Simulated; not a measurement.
# Ge4Ag2Fe4, a composed functional: a self-consistent calculation at fixed positions

Program: an electronic-structure code (development build), plane waves with its own PAW datasets. The cell is a known structure type with other elements put in, at an estimated volume. It was generated, and needn't be a real material.

## Input

Lengths are in Å, energies in eV and positions fractional. Keys for the starting density, mixing and convergence are left out.

```yaml
crystal:
  lattice:
    - [5.168688, 0.0, 0.0]
    - [0.0, 4.122075, 0.0]
    - [0.0, 0.0, 7.0366]
  atoms:
    - { symbol: Ge, position: [0.25, 0.5, 0.803] }
    - { symbol: Ge, position: [0.75, 0.5, 0.197] }
    - { symbol: Ag, position: [0.0, 0.0, 0.0] }
    - { symbol: Ag, position: [0.5, 0.0, 0.0] }
    - { symbol: Fe, position: [0.25, 0.5, 0.154] }
    - { symbol: Fe, position: [0.75, 0.5, 0.846] }
    - { symbol: Fe, position: [0.0, 0.5, 0.5] }
    - { symbol: Fe, position: [0.5, 0.5, 0.5] }
    - { symbol: Ge, position: [0.25, 0.0, 0.374] }
    - { symbol: Ge, position: [0.75, 0.0, 0.626] }
kpoints:
  mp_grid: { grid: [2, 3, 2], shift: [0, 0, 0] }
magnetization:
  spin_polarized: false
scf:
  occupations: { method: fermi_dirac }
hamiltonian:
  pseudopotentials: { kind: paw }
  xc:
    exchange: hjs_pbesol
    correlation: pbesol
    exx: { coeff: 0.297, omega: 0.224 }
basis:
  ecutwfc: 420
```

## Result

The hybrid ran on the mesh above. Its free energy and density were then corrected to a 4×5×3 mesh, by adding the change that a PBEsol run showed between the two meshes.

- Free energy: -49994.2203 eV per cell, -4999.4220 eV per atom (its zero depends on the PAW datasets)
- Valence electrons: 158
- k-points at the start of the run: 8
- Spin: not polarised

Electrons near each atom are the smooth valence density's integral over a sphere (radii in Å: Ge 1.40, Ag 1.40, Fe 1.40). The spheres may overlap, only waves up to 11 Å⁻¹ are summed, and the values aren't ionic charges.

| Atom | Electrons |
|---|---|
| Ge 1 | 13.00 |
| Ge 2 | 13.00 |
| Ag 3 | 18.39 |
| Ag 4 | 18.39 |
| Fe 5 | 15.91 |
| Fe 6 | 15.91 |
| Fe 7 | 15.87 |
| Fe 8 | 15.87 |
| Ge 9 | 12.91 |
| Ge 10 | 12.91 |

Long-wave Fourier components of the smooth valence density, as its integral over the cell times exp(-iG·r), in electrons:

| h k l | d, Å | Re | Im |
|---|---|---|---|
| 0 0 1 | 7.037 | 12.3 | 0.00 |
| 1 0 1 | 4.166 | -16.7 | 0.00 |
| 1 0 -1 | 4.166 | 16.7 | 0.00 |
| 0 1 0 | 4.122 | -23.0 | 0.00 |
| 0 1 1 | 3.557 | 17.3 | 0.00 |
| 0 1 -1 | 3.557 | 17.3 | 0.00 |
| 0 0 2 | 3.518 | 27.4 | 0.00 |
| 1 1 1 | 2.930 | -12.8 | 0.00 |
| 1 1 -1 | 2.930 | 12.8 | 0.00 |
| 1 -1 1 | 2.930 | -12.8 | 0.00 |
| 1 -1 -1 | 2.930 | 12.8 | 0.00 |
| 1 0 2 | 2.908 | 9.44 | 0.00 |
| 1 0 -2 | 2.908 | -9.44 | 0.00 |
| 0 1 2 | 2.676 | 23.3 | 0.00 |

This state isn't known to be the ground state.
